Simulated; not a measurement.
# Rh2Pb4, a composed functional: a self-consistent calculation at fixed positions

Program: an electronic-structure code (development build), plane waves with its own PAW datasets. The cell matches entry 1524519 of the Crystallography Open Database, at 1.022 times its volume per atom.

## Input

Lengths are in Å, energies in eV and positions fractional. Keys for the starting density, mixing and convergence are left out.

```yaml
crystal:
  lattice:
    - [-3.36080624, 3.36080624, 2.93629925]
    - [3.36080624, -3.36080624, 2.93629925]
    - [3.36080624, 3.36080624, -2.93629925]
  atoms:
    - { symbol: Rh, position: [0.25, 0.25, 0.0] }
    - { symbol: Rh, position: [0.75, 0.75, 0.0] }
    - { symbol: Pb, position: [0.666, 0.166, 0.832] }
    - { symbol: Pb, position: [0.166, 0.334, 0.5] }
    - { symbol: Pb, position: [0.334, 0.834, 0.168] }
    - { symbol: Pb, position: [0.834, 0.666, 0.5] }
kpoints:
  mp_grid: { grid: [4, 4, 4], shift: [0.0, 0.0, 0.0] }
magnetization:
  spin_polarized: false
scf:
  occupations: { method: cold, width: 0.0529 }
  lower_state_search: "off"
hamiltonian:
  pseudopotentials: { kind: paw }
  xc: { exchange: b88, correlation: pbe }
basis:
  ecutwfc: 420
```

## Result

- Free energy: -60640.7227 eV per cell, -10106.7871 eV per atom (its zero depends on the PAW datasets)
- Energy extrapolated to zero smearing: -60640.7231 eV per cell
- Valence electrons: 90
- k-points at the start of the run: 13
- Spin: not polarised

Electrons near each atom are the smooth valence density's integral over a sphere (radii in Å: Rh 1.40, Pb 1.40). The spheres may overlap, only waves up to 11 Å⁻¹ are summed, and the values aren't ionic charges.

| Atom | Electrons |
|---|---|
| Rh 1 | 16.22 |
| Rh 2 | 16.22 |
| Pb 3 | 12.08 |
| Pb 4 | 12.08 |
| Pb 5 | 12.08 |
| Pb 6 | 12.08 |

Long-wave Fourier components of the smooth valence density, as its integral over the cell times exp(-iG·r), in electrons:

| h k l | d, Å | Re | Im |
|---|---|---|---|
| 0 0 1 | 4.753 | 17.3 | 0.00 |
| 1 -1 0 | 4.753 | 17.3 | 0.00 |
| 1 -1 1 | 3.361 | 7.05 | 0.00 |
| 1 -1 -1 | 3.361 | 7.05 | 0.00 |
| 1 1 -1 | 2.936 | 8.16 | 0.00 |
| 0 1 1 | 2.676 | 19.8 | 0.00 |
| 0 1 -2 | 2.676 | -19.8 | 0.00 |
| 1 0 1 | 2.676 | -19.8 | 0.00 |
| 1 0 -2 | 2.676 | 19.8 | 0.00 |
| 1 -2 0 | 2.676 | -19.8 | 0.00 |
| 1 -2 1 | 2.676 | 19.8 | 0.00 |
| 2 -1 0 | 2.676 | 19.8 | 0.00 |
| 2 -1 -1 | 2.676 | -19.8 | 0.00 |
| 0 2 -1 | 2.498 | -24.1 | 0.00 |

This state isn't known to be the ground state.
